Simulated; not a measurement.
# Pb4Te4Au6, PBE: a self-consistent calculation at fixed positions

Program: an electronic-structure code (development build), plane waves with its own PAW datasets. The cell is a known structure type with other elements put in, at an estimated volume. It was generated, and needn't be a real material.

## Input

Lengths are in Å, energies in eV and positions fractional. Keys for the starting density, mixing and convergence are left out.

```yaml
crystal:
  lattice:
    - [8.816881, 0.0, 0.0]
    - [0.0, 6.088559, 0.0]
    - [0.0, 0.0, 6.477367]
  atoms:
    - { symbol: Pb, position: [0.25, 0.75, 0.8069] }
    - { symbol: Pb, position: [0.75, 0.25, 0.1931] }
    - { symbol: Pb, position: [0.25, 0.25, 0.2571] }
    - { symbol: Pb, position: [0.75, 0.75, 0.7429] }
    - { symbol: Te, position: [0.9558, 0.25, 0.6656] }
    - { symbol: Te, position: [0.5442, 0.25, 0.6656] }
    - { symbol: Te, position: [0.4558, 0.75, 0.3344] }
    - { symbol: Te, position: [0.0442, 0.75, 0.3344] }
    - { symbol: Au, position: [0.25, 0.25, 0.7826] }
    - { symbol: Au, position: [0.75, 0.75, 0.2174] }
    - { symbol: Au, position: [0.0, 0.0, 0.0] }
    - { symbol: Au, position: [0.5, 0.5, 0.0] }
    - { symbol: Au, position: [0.5, 0.0, 0.0] }
    - { symbol: Au, position: [0.0, 0.5, 0.0] }
kpoints:
  mp_grid: { grid: [2, 3, 3], shift: [0.5, 0.5, 0.0] }
magnetization:
  spin_polarized: false
scf:
  occupations: { method: methfessel_paxton, width: 0.0369 }
  lower_state_search: "off"
hamiltonian:
  pseudopotentials: { kind: paw }
  xc: pbe
basis:
  ecutwfc: 420
```

## Result

- Free energy: -154440.9993 eV per cell, -11031.5000 eV per atom (its zero depends on the PAW datasets)
- Energy extrapolated to zero smearing: -154440.9985 eV per cell
- Valence electrons: 234
- k-points at the start of the run: 4
- Spin: not polarised

Electrons near each atom are the smooth valence density's integral over a sphere (radii in Å: Pb 1.40, Te 1.40, Au 1.40). The spheres may overlap, only waves up to 11 Å⁻¹ are summed, and the values aren't ionic charges.

| Atom | Electrons |
|---|---|
| Pb 1 | 12.01 |
| Pb 2 | 12.01 |
| Pb 3 | 11.90 |
| Pb 4 | 11.90 |
| Te 5 | 14.13 |
| Te 6 | 14.13 |
| Te 7 | 14.13 |
| Te 8 | 14.13 |
| Au 9 | 17.90 |
| Au 10 | 17.90 |
| Au 11 | 17.94 |
| Au 12 | 17.94 |
| Au 13 | 17.94 |
| Au 14 | 17.94 |

Long-wave Fourier components of the smooth valence density, as its integral over the cell times exp(-iG·r), in electrons:

| h k l | d, Å | Re | Im |
|---|---|---|---|
| 0 0 1 | 6.477 | 53.8 | 0.00 |
| 1 0 1 | 5.220 | 17.7 | 0.00 |
| 1 0 -1 | 5.220 | -17.7 | 0.00 |
| 1 1 0 | 5.010 | -17.4 | 0.00 |
| 1 -1 0 | 5.010 | 17.4 | 0.00 |
| 0 1 1 | 4.436 | 32.2 | 0.00 |
| 0 1 -1 | 4.436 | -32.2 | 0.00 |
| 2 0 0 | 4.408 | 30.6 | 0.00 |
| 1 1 1 | 3.963 | -4.69 | 0.00 |
| 1 1 -1 | 3.963 | -4.69 | 0.00 |
| 1 -1 1 | 3.963 | 4.69 | 0.00 |
| 1 -1 -1 | 3.963 | 4.69 | 0.00 |
| 2 0 1 | 3.644 | 24.5 | 0.00 |
| 2 0 -1 | 3.644 | 24.5 | 0.00 |

This state isn't known to be the ground state.
